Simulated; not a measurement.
# Sb2Au2Ba2, a composed functional: a self-consistent calculation at fixed positions

Program: an electronic-structure code (development build), plane waves with its own PAW datasets. The cell is a known structure type with other elements put in, at an estimated volume. It was generated, and needn't be a real material.

## Input

Lengths are in Å, energies in eV and positions fractional. Keys for the starting density, mixing and convergence are left out.

```yaml
crystal:
  lattice:
    - [2.397792, 4.153098, 0.0]
    - [-2.397792, 4.153098, 0.0]
    - [0.0, 0.0, 9.069995]
  atoms:
    - { symbol: Sb, position: [0.3333, 0.3334, 0.75] }
    - { symbol: Sb, position: [0.6666, 0.6667, 0.25] }
    - { symbol: Au, position: [0.0, 0.0, 0.0] }
    - { symbol: Au, position: [0.0, 0.0, 0.5] }
    - { symbol: Ba, position: [0.3333, 0.3334, 0.25] }
    - { symbol: Ba, position: [0.6666, 0.6667, 0.75] }
kpoints:
  mp_grid: { grid: [4, 4, 2], shift: [0.0, 0.0, 0.5] }
magnetization:
  spin_polarized: false
scf:
  occupations: { method: fermi_dirac }
  lower_state_search: "off"
hamiltonian:
  pseudopotentials: { kind: paw }
  xc: { exchange: r2scan, correlation: pbe }
basis:
  ecutwfc: 500
```

## Result

- Free energy: -51245.1280 eV per cell, -8540.8547 eV per atom (its zero depends on the PAW datasets)
- Energy extrapolated to zero smearing: -51245.0723 eV per cell
- Valence electrons: 88
- k-points at the start of the run: 7
- Spin: not polarised

Electrons near each atom are the smooth valence density's integral over a sphere (radii in Å: Sb 1.40, Au 1.40, Ba 1.40). The spheres may overlap, only waves up to 11 Å⁻¹ are summed, and the values aren't ionic charges.

| Atom | Electrons |
|---|---|
| Sb 1 | 13.30 |
| Sb 2 | 13.30 |
| Au 3 | 17.70 |
| Au 4 | 17.70 |
| Ba 5 | 7.64 |
| Ba 6 | 7.64 |

Long-wave Fourier components of the smooth valence density, as its integral over the cell times exp(-iG·r), in electrons:

| h k l | d, Å | Re | Im |
|---|---|---|---|
| 0 0 2 | 4.535 | -4.72 | 0.00 |
| 1 1 0 | 4.153 | 12.9 | 0.00 |
| 0 1 0 | 4.153 | 12.9 | 0.01 |
| 1 0 0 | 4.153 | 12.9 | -0.01 |
| 1 1 1 | 3.776 | -9.87 | 0.00 |
| 1 1 -1 | 3.776 | 9.87 | 0.00 |
| 0 1 1 | 3.776 | 9.87 | 0.00 |
| 0 1 -1 | 3.776 | -9.87 | 0.00 |
| 1 0 1 | 3.776 | 9.87 | 0.00 |
| 1 0 -1 | 3.776 | -9.87 | 0.00 |
| 1 1 2 | 3.063 | 36.5 | 0.00 |
| 1 1 -2 | 3.063 | 36.5 | 0.00 |
| 0 1 2 | 3.063 | 36.5 | 0.00 |
| 0 1 -2 | 3.063 | 36.5 | 0.00 |

This state isn't known to be the ground state.
